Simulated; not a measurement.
# Ni4Si2Ag2S8, PBE: a self-consistent calculation at fixed positions

Program: an electronic-structure code (development build), plane waves with its own PAW datasets. The cell is a known structure type with other elements put in, at an estimated volume. It was generated, and needn't be a real material.

## Input

Lengths are in Å, energies in eV and positions fractional. Keys for the starting density, mixing and convergence are left out.

```yaml
crystal:
  lattice:
    - [7.548507, 0.0, 0.0]
    - [0.0, 6.435644, 0.0]
    - [0.0, 0.0, 6.167159]
  atoms:
    - { symbol: Ni, position: [0.25258, 0.17753, 0.4935] }
    - { symbol: Ni, position: [0.24742, 0.82247, 0.9935] }
    - { symbol: Ni, position: [0.74742, 0.17753, 0.4935] }
    - { symbol: Ni, position: [0.75258, 0.82247, 0.9935] }
    - { symbol: Si, position: [0.0, 0.3227, 0.0001] }
    - { symbol: Si, position: [0.5, 0.6773, 0.5001] }
    - { symbol: Ag, position: [0.0, 0.6544, 0.5008] }
    - { symbol: Ag, position: [0.5, 0.3456, 0.0008] }
    - { symbol: S, position: [0.2286, 0.1643, 0.121] }
    - { symbol: S, position: [0.2714, 0.8357, 0.621] }
    - { symbol: S, position: [0.7714, 0.1643, 0.121] }
    - { symbol: S, position: [0.7286, 0.8357, 0.621] }
    - { symbol: S, position: [0.0, 0.3083, 0.6574] }
    - { symbol: S, position: [0.5, 0.6917, 0.1574] }
    - { symbol: S, position: [0.0, 0.6368, 0.1078] }
    - { symbol: S, position: [0.5, 0.3632, 0.6078] }
kpoints:
  mp_grid: { grid: [3, 3, 3], shift: [0.0, 0.0, 0.5] }
magnetization:
  spin_polarized: false
scf:
  occupations: { method: fermi_dirac }
  lower_state_search: "off"
hamiltonian:
  pseudopotentials: { kind: paw }
  xc: pbe
basis:
  ecutwfc: 420
```

## Result

- Free energy: -47032.7062 eV per cell, -2939.5441 eV per atom (its zero depends on the PAW datasets)
- Energy extrapolated to zero smearing: -47032.4212 eV per cell
- Valence electrons: 166
- k-points at the start of the run: 8
- Spin: not polarised

Electrons near each atom are the smooth valence density's integral over a sphere (radii in Å: Ni 1.38, Si 1.40, Ag 1.40, S 1.32). The spheres may overlap, only waves up to 11 Å⁻¹ are summed, and the values aren't ionic charges.

| Atom | Electrons |
|---|---|
| Ni 1 | 17.57 |
| Ni 2 | 17.57 |
| Ni 3 | 17.57 |
| Ni 4 | 17.57 |
| Si 5 | 4.13 |
| Si 6 | 4.13 |
| Ag 7 | 18.21 |
| Ag 8 | 18.21 |
| S 9 | 5.52 |
| S 10 | 5.52 |
| S 11 | 5.52 |
| S 12 | 5.52 |
| S 13 | 5.56 |
| S 14 | 5.56 |
| S 15 | 5.54 |
| S 16 | 5.54 |

Long-wave Fourier components of the smooth valence density, as its integral over the cell times exp(-iG·r), in electrons:

| h k l | d, Å | Re | Im |
|---|---|---|---|
| 0 1 0 | 6.436 | 7.62 | 0.00 |
| 1 1 0 | 4.897 | 0.00 | 19.6 |
| 1 -1 0 | 4.897 | 0.00 | -19.6 |
| 1 0 1 | 4.776 | -22.6 | 0.40 |
| 1 0 -1 | 4.776 | -22.6 | -0.40 |
| 0 1 1 | 4.453 | -1.83 | 25.5 |
| 0 1 -1 | 4.453 | 1.83 | 25.5 |
| 1 1 1 | 3.835 | 13.9 | -0.02 |
| 1 1 -1 | 3.835 | 13.9 | 0.02 |
| 1 -1 1 | 3.835 | 13.9 | -0.02 |
| 1 -1 -1 | 3.835 | 13.9 | 0.02 |
| 2 0 0 | 3.774 | -26.8 | 0.00 |
| 2 1 0 | 3.256 | -52.7 | 0.00 |
| 2 -1 0 | 3.256 | -52.7 | 0.00 |

This state isn't known to be the ground state.
